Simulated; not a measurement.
# Eu2P2, PBE +U: a self-consistent calculation at fixed positions

Program: an electronic-structure code (development build), plane waves with its own PAW datasets. The cell is a known structure type with other elements put in, at an estimated volume. It was generated, and needn't be a real material.

## Input

Lengths are in Å, energies in eV and positions fractional. Keys for the starting density, mixing and convergence are left out.

```yaml
crystal:
  lattice:
    - [0.0, 2.9416563, 2.9416563]
    - [2.9416563, 0.0, 2.9416563]
    - [5.88331259, 5.88331259, 0.0]
  atoms:
    - { symbol: Eu, position: [0.5, 0.5, 0.25], spin: 7.0 }
    - { symbol: Eu, position: [0.5, 0.5, 0.75], spin: -7.0 }
    - { symbol: P, position: [0.0, 0.0, 0.0] }
    - { symbol: P, position: [0.0, 0.0, 0.5] }
kpoints:
  mp_grid: { grid: [5, 5, 3], shift: [0.5, 0.5, 0.0] }
magnetization:
  spin_polarized: true
scf:
  occupations: { method: fermi_dirac, width: 0.0216 }
hamiltonian:
  pseudopotentials: { kind: paw }
  xc: pbe
  hubbard:
    projectors: all-electron-ortho-atomic
    sites: [{ species: Eu, l: f, u_eff: 5.18 }]
basis:
  ecutwfc: 420
```

## Result

- Free energy: -19047.1825 eV per cell, -4761.7956 eV per atom (its zero depends on the PAW datasets)
- Energy extrapolated to zero smearing: -19047.1793 eV per cell
- Valence electrons: 44
- k-points at the start of the run: 24
- Spin: collinear
- Total spin moment of the cell: about 0.0 μB

Electrons near each atom are the smooth valence density's integral over a sphere (radii in Å: Eu 1.40, P 1.39). The spheres may overlap, only waves up to 11 Å⁻¹ are summed, and the values aren't ionic charges. The spin moments are the program's own, from other spheres that don't overlap.

| Atom | Electrons | Spin moment, μB |
|---|---|---|
| Eu 1 | 14.86 | 6.69 |
| Eu 2 | 14.86 | -6.69 |
| P 3 | 4.43 | 0.00 |
| P 4 | 4.43 | 0.00 |

Long-wave Fourier components of the smooth valence density, as its integral over the cell times exp(-iG·r), in electrons:

| h k l | d, Å | Re | Im |
|---|---|---|---|
| 1 0 0 | 3.397 | -16.9 | 0.00 |
| 0 1 0 | 3.397 | -16.9 | 0.00 |
| 1 1 2 | 3.397 | -16.9 | 0.00 |
| 0 0 2 | 3.397 | -16.9 | 0.00 |
| 0 1 2 | 2.942 | 22.6 | 0.00 |
| 1 0 2 | 2.942 | 22.6 | 0.00 |
| 1 1 0 | 2.942 | 22.6 | 0.00 |
| 1 -1 0 | 2.080 | 13.6 | 0.00 |
| 1 2 2 | 2.080 | 13.6 | 0.00 |
| 2 1 2 | 2.080 | 13.6 | 0.00 |
| 0 1 -2 | 2.080 | 13.6 | 0.00 |
| 1 0 -2 | 2.080 | 13.6 | 0.00 |
| 1 1 4 | 2.080 | 13.6 | 0.00 |
| 0 2 2 | 1.774 | -9.71 | 0.00 |

This state isn't known to be the ground state.
